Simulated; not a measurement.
# Rb2Tl2F8, r2SCAN: a self-consistent calculation at fixed positions

Program: an electronic-structure code (development build), plane waves with its own PAW datasets. The cell is a known structure type with other elements put in, then strained and with its atoms displaced. It was generated, and needn't be a real material.

## Input

Lengths are in Å, energies in eV and positions fractional. Keys for the starting density, mixing and convergence are left out.

```yaml
crystal:
  lattice:
    - [5.367217, 0.074073, 0.071904]
    - [0.074073, 5.792949, 0.067456]
    - [0.088051, 0.082604, 6.507903]
  atoms:
    - { symbol: Rb, position: [0.008765, 0.502496, 0.496753] }
    - { symbol: Rb, position: [0.498698, 0.989845, 0.518653] }
    - { symbol: Tl, position: [0.996557, 0.994492, 0.013185] }
    - { symbol: Tl, position: [0.498963, 0.512628, 0.984724] }
    - { symbol: F, position: [0.28272, 0.228315, 0.990193] }
    - { symbol: F, position: [0.798633, 0.29366, 0.997842] }
    - { symbol: F, position: [0.70222, 0.770486, 0.998612] }
    - { symbol: F, position: [0.213281, 0.71136, 0.000737] }
    - { symbol: F, position: [0.998577, 0.990795, 0.275857] }
    - { symbol: F, position: [0.51544, 0.497192, 0.708607] }
    - { symbol: F, position: [0.994542, 0.00544, 0.716539] }
    - { symbol: F, position: [0.512534, 0.499589, 0.278464] }
kpoints:
  mp_grid: { grid: [4, 3, 3], shift: [0.5, 0.5, 0.5] }
magnetization:
  spin_polarized: false
scf:
  occupations: { method: fermi_dirac }
  lower_state_search: "off"
hamiltonian:
  pseudopotentials: { kind: paw }
  xc: r2scan
basis:
  ecutwfc: 500
```

## Result

- Free energy: -35948.7147 eV per cell, -2995.7262 eV per atom (its zero depends on the PAW datasets)
- Energy extrapolated to zero smearing: -35948.7147 eV per cell
- Valence electrons: 100
- k-points at the start of the run: 18
- Spin: not polarised

Electrons near each atom are the smooth valence density's integral over a sphere (radii in Å: Rb 1.40, Tl 1.40, F 0.96). The spheres may overlap, only waves up to 11 Å⁻¹ are summed, and the values aren't ionic charges.

| Atom | Electrons |
|---|---|
| Rb 1 | 7.43 |
| Rb 2 | 7.43 |
| Tl 3 | 12.63 |
| Tl 4 | 12.74 |
| F 5 | 6.83 |
| F 6 | 6.85 |
| F 7 | 6.90 |
| F 8 | 6.92 |
| F 9 | 6.95 |
| F 10 | 6.88 |
| F 11 | 6.79 |
| F 12 | 6.80 |

Long-wave Fourier components of the smooth valence density, as its integral over the cell times exp(-iG·r), in electrons:

| h k l | d, Å | Re | Im |
|---|---|---|---|
| 0 0 1 | 6.505 | 28.8 | 1.22 |
| 0 1 0 | 5.790 | -1.73 | 1.75 |
| 1 0 0 | 5.364 | 0.17 | 0.91 |
| 0 1 1 | 4.377 | -0.02 | -0.03 |
| 0 1 -1 | 4.275 | -2.09 | 1.21 |
| 1 0 1 | 4.193 | 0.55 | -2.40 |
| 1 0 -1 | 4.086 | 0.59 | 2.22 |
| 1 1 0 | 3.987 | 29.5 | -1.90 |
| 1 -1 0 | 3.885 | 29.9 | 0.79 |
| 1 1 1 | 3.455 | 19.5 | -2.01 |
| 1 1 -1 | 3.346 | 17.7 | -0.24 |
| 1 -1 1 | 3.340 | 18.4 | 0.84 |
| 1 -1 -1 | 3.331 | 19.4 | 1.23 |
| 0 0 2 | 3.252 | 25.7 | -1.13 |

This state isn't known to be the ground state.
